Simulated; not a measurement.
# Tl6Y2, a composed functional: a self-consistent calculation at fixed positions

Program: an electronic-structure code (development build), plane waves with its own PAW datasets. The cell is a slab in vacuum. It was generated, and needn't be a real material.

## Input

Lengths are in Å, energies in eV and positions fractional. Keys for the starting density, mixing and convergence are left out.

```yaml
crystal:
  lattice:
    - [4.630253, 0.0, 0.0]
    - [-0.124697, -4.643453, 0.0]
    - [0.0, 0.0, 21.969176]
  atoms:
    - { symbol: Tl, position: [0.996397, 0.514282, 0.052446] }
    - { symbol: Tl, position: [0.996012, 0.477353, 0.271731] }
    - { symbol: Tl, position: [0.47418, 0.492184, 0.167575] }
    - { symbol: Tl, position: [0.531393, 0.464997, 0.377663] }
    - { symbol: Tl, position: [0.526378, 0.984224, 0.051765] }
    - { symbol: Tl, position: [0.486224, 0.977413, 0.273125] }
    - { symbol: "Y", position: [0.995037, 0.016156, 0.158654] }
    - { symbol: "Y", position: [0.995875, 0.944629, 0.380442] }
kpoints:
  mp_grid: { grid: [4, 4, 1], shift: [0.0, 0.0, 0.0] }
magnetization:
  spin_polarized: false
scf:
  occupations: { method: fermi_dirac, width: 0.0212 }
  lower_state_search: "off"
hamiltonian:
  pseudopotentials: { kind: paw }
  xc: { exchange: r2scan, correlation: pbesol }
basis:
  ecutwfc: 500
```

## Result

- Free energy: -76570.9355 eV per cell, -9571.3669 eV per atom (its zero depends on the PAW datasets)
- Energy extrapolated to zero smearing: -76570.9310 eV per cell
- Valence electrons: 100
- k-points at the start of the run: 10
- Spin: not polarised

Electrons near each atom are the smooth valence density's integral over a sphere (radii in Å: Tl 1.40, Y 1.40). The spheres may overlap, only waves up to 11 Å⁻¹ are summed, and the values aren't ionic charges.

| Atom | Electrons |
|---|---|
| Tl 1 | 11.28 |
| Tl 2 | 11.38 |
| Tl 3 | 11.40 |
| Tl 4 | 11.38 |
| Tl 5 | 11.28 |
| Tl 6 | 11.37 |
| Y 7 | 8.81 |
| Y 8 | 8.74 |

Long-wave Fourier components of the smooth valence density, as its integral over the cell times exp(-iG·r), in electrons:

| h k l | d, Å | Re | Im |
|---|---|---|---|
| 0 0 1 | 21.969 | 15.8 | -70.2 |
| 0 0 2 | 10.985 | -13.5 | -5.54 |
| 0 0 3 | 7.323 | 15.2 | -15.1 |
| 0 0 4 | 5.492 | -6.29 | -14.3 |
| 0 1 0 | 4.644 | -4.76 | 0.98 |
| 1 0 0 | 4.629 | -4.04 | 2.00 |
| 0 1 1 | 4.543 | 0.80 | 4.68 |
| 0 1 -1 | 4.543 | 1.23 | -3.21 |
| 1 0 1 | 4.529 | 1.36 | 2.99 |
| 1 0 -1 | 4.529 | 0.79 | -3.76 |
| 0 0 5 | 4.394 | 6.73 | -7.64 |
| 0 1 2 | 4.277 | 1.44 | 1.24 |
| 0 1 -2 | 4.277 | 2.33 | 2.74 |
| 1 0 2 | 4.265 | -0.16 | 1.69 |

This state isn't known to be the ground state.
